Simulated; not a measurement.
# Sb2Fe2H4O4, RPBE with spin-orbit coupling: a self-consistent calculation at fixed positions

Program: an electronic-structure code (development build), plane waves with its own PAW datasets. The cell is a known structure type with other elements put in, at an estimated volume. It was generated, and needn't be a real material.

## Input

Lengths are in Å, energies in eV and positions fractional. Keys for the starting density, mixing and convergence are left out.

```yaml
crystal:
  lattice:
    - [0.0, 4.7193, 0.0]
    - [5.666823, -2.35965, 0.0]
    - [1.256739, 0.0, -5.079406]
  atoms:
    - { symbol: Sb, position: [0.18497, 0.0, 0.75] }
    - { symbol: Sb, position: [0.81503, 0.0, 0.25] }
    - { symbol: Fe, position: [0.5, 0.5, 0.0] }
    - { symbol: Fe, position: [0.0, 0.5, 0.5] }
    - { symbol: H, position: [0.7438, 0.3928, 0.8171] }
    - { symbol: H, position: [0.351, 0.6072, 0.6829] }
    - { symbol: H, position: [0.2562, 0.6072, 0.1829] }
    - { symbol: H, position: [0.649, 0.3928, 0.3171] }
    - { symbol: O, position: [0.1858, 0.1958, 0.0325] }
    - { symbol: O, position: [0.99, 0.8042, 0.4675] }
    - { symbol: O, position: [0.8142, 0.8042, 0.9675] }
    - { symbol: O, position: [0.01, 0.1958, 0.5325] }
kpoints:
  mp_grid: { grid: [4, 3, 4], shift: [0.5, 0.0, 0.5] }
magnetization:
  noncollinear: true
  spin_orbit: true
scf:
  occupations: { method: fermi_dirac }
hamiltonian:
  pseudopotentials: { kind: paw_fr }
  xc: rpbe
basis:
  ecutwfc: 420
```

## Result

- Free energy: -24295.3184 eV per cell, -2024.6099 eV per atom (its zero depends on the PAW datasets)
- Energy extrapolated to zero smearing: -24295.0865 eV per cell
- Valence electrons: 90
- k-points at the start of the run: 24
- Spin: spinor wavefunctions, with every site's spin moment under 0.01 μB

Electrons near each atom are the smooth valence density's integral over a sphere (radii in Å: Sb 1.40, Fe 1.40, H 0.66, O 0.95). The spheres may overlap, only waves up to 11 Å⁻¹ are summed, and the values aren't ionic charges.

| Atom | Electrons |
|---|---|
| Sb 1 | 13.71 |
| Sb 2 | 13.71 |
| Fe 3 | 16.02 |
| Fe 4 | 16.02 |
| H 5 | 0.62 |
| H 6 | 0.62 |
| H 7 | 0.62 |
| H 8 | 0.62 |
| O 9 | 5.85 |
| O 10 | 5.85 |
| O 11 | 5.85 |
| O 12 | 5.85 |

Long-wave Fourier components of the smooth valence density, as its integral over the cell times exp(-iG·r), in electrons:

| h k l | d, Å | Re | Im |
|---|---|---|---|
| 0 1 0 | 5.501 | 0.70 | 0.00 |
| 1 0 0 | 4.337 | 22.1 | 0.00 |
| 1 -1 0 | 4.337 | 22.1 | 0.00 |
| 1 0 1 | 3.464 | -13.7 | 0.00 |
| 1 -1 -1 | 3.464 | 13.7 | 0.00 |
| 1 0 -1 | 3.154 | -43.3 | 0.00 |
| 1 -1 1 | 3.154 | 43.3 | 0.00 |
| 1 1 0 | 2.896 | 4.80 | 0.00 |
| 1 -2 0 | 2.896 | 4.80 | 0.00 |
| 0 2 0 | 2.751 | 25.7 | 0.00 |
| 1 1 1 | 2.750 | 29.2 | 0.00 |
| 1 -2 -1 | 2.750 | -29.2 | 0.00 |
| 0 1 2 | 2.551 | -34.6 | 0.00 |
| 0 0 2 | 2.540 | 17.9 | 0.00 |

A later search on this cell and these settings reached a state 130 meV per atom lower, so the state above isn't the ground state.
